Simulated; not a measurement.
# Fe2S2, PBE +U: a self-consistent calculation at fixed positions

Program: an electronic-structure code (development build), plane waves with its own PAW datasets. The cell is a known structure type with other elements put in, at an estimated volume. It was generated, and needn't be a real material.

## Input

Lengths are in Å, energies in eV and positions fractional. Keys for the starting density, mixing and convergence are left out.

```yaml
crystal:
  lattice:
    - [5.10106241, 2.55053121, 2.55053121]
    - [2.55053121, 5.10106241, 2.55053121]
    - [2.55053121, 2.55053121, 5.10106241]
  symmetry: { detect: false, time_reversal: true }
  atoms:
    - { symbol: Fe, position: [0.0, 0.0, 0.0], spin: 4.0 }
    - { symbol: Fe, position: [0.5, 0.5, 0.5], spin: -4.0 }
    - { symbol: S, position: [0.25, 0.25, 0.25] }
    - { symbol: S, position: [0.75, 0.75, 0.75] }
kpoints:
  mp_grid: { grid: [6, 6, 6], shift: [0.0, 0.0, 0.0] }
magnetization:
  spin_polarized: true
scf:
  occupations: { method: fermi_dirac }
hamiltonian:
  pseudopotentials: { kind: paw }
  xc: pbe
  hubbard:
    projectors: all-electron-ortho-atomic
    sites: [{ species: Fe, l: d, u_eff: 5.13 }]
basis:
  ecutwfc: 420
```

## Result

- Free energy: -10762.7569 eV per cell, -2690.6892 eV per atom (its zero depends on the PAW datasets)
- Energy extrapolated to zero smearing: -10762.7569 eV per cell
- Valence electrons: 44
- k-points at the start of the run: 112
- Spin: collinear
- Total spin moment of the cell: about 0.0 μB

Electrons near each atom are the smooth valence density's integral over a sphere (radii in Å: Fe 1.40, S 1.32). The spheres may overlap, only waves up to 11 Å⁻¹ are summed, and the values aren't ionic charges. The spin moments are the program's own, from other spheres that don't overlap.

| Atom | Electrons | Spin moment, μB |
|---|---|---|
| Fe 1 | 15.06 | 3.53 |
| Fe 2 | 15.07 | -3.53 |
| S 3 | 5.49 | 0.00 |
| S 4 | 5.49 | 0.00 |

Long-wave Fourier components of the smooth valence density, as the integral over the cell of the density times exp(-iG·r), in electrons:

| h k l | d, Å | Re | Im |
|---|---|---|---|
| 0 1 0 | 3.076 | 0.09 | 0.00 |
| 0 0 1 | 3.076 | -0.09 | 0.00 |
| 2 2 2 | 2.945 | 17.1 | 0.00 |
| 0 1 1 | 2.945 | 17.3 | 0.00 |
| 1 0 1 | 2.945 | 17.2 | 0.00 |
| 1 1 0 | 2.945 | 17.2 | 0.00 |
| 1 2 1 | 2.550 | 24.2 | 0.00 |
| 2 1 1 | 2.550 | 24.2 | 0.00 |
| 1 1 2 | 2.550 | 24.2 | 0.00 |
| 2 2 1 | 2.341 | -0.10 | 0.00 |
| 2 1 2 | 2.341 | 0.10 | 0.00 |
| 2 3 2 | 1.963 | 0.12 | 0.00 |
| 2 2 3 | 1.963 | -0.12 | 0.00 |
| 3 2 3 | 1.804 | 15.9 | 0.00 |

This state isn't known to be the ground state.
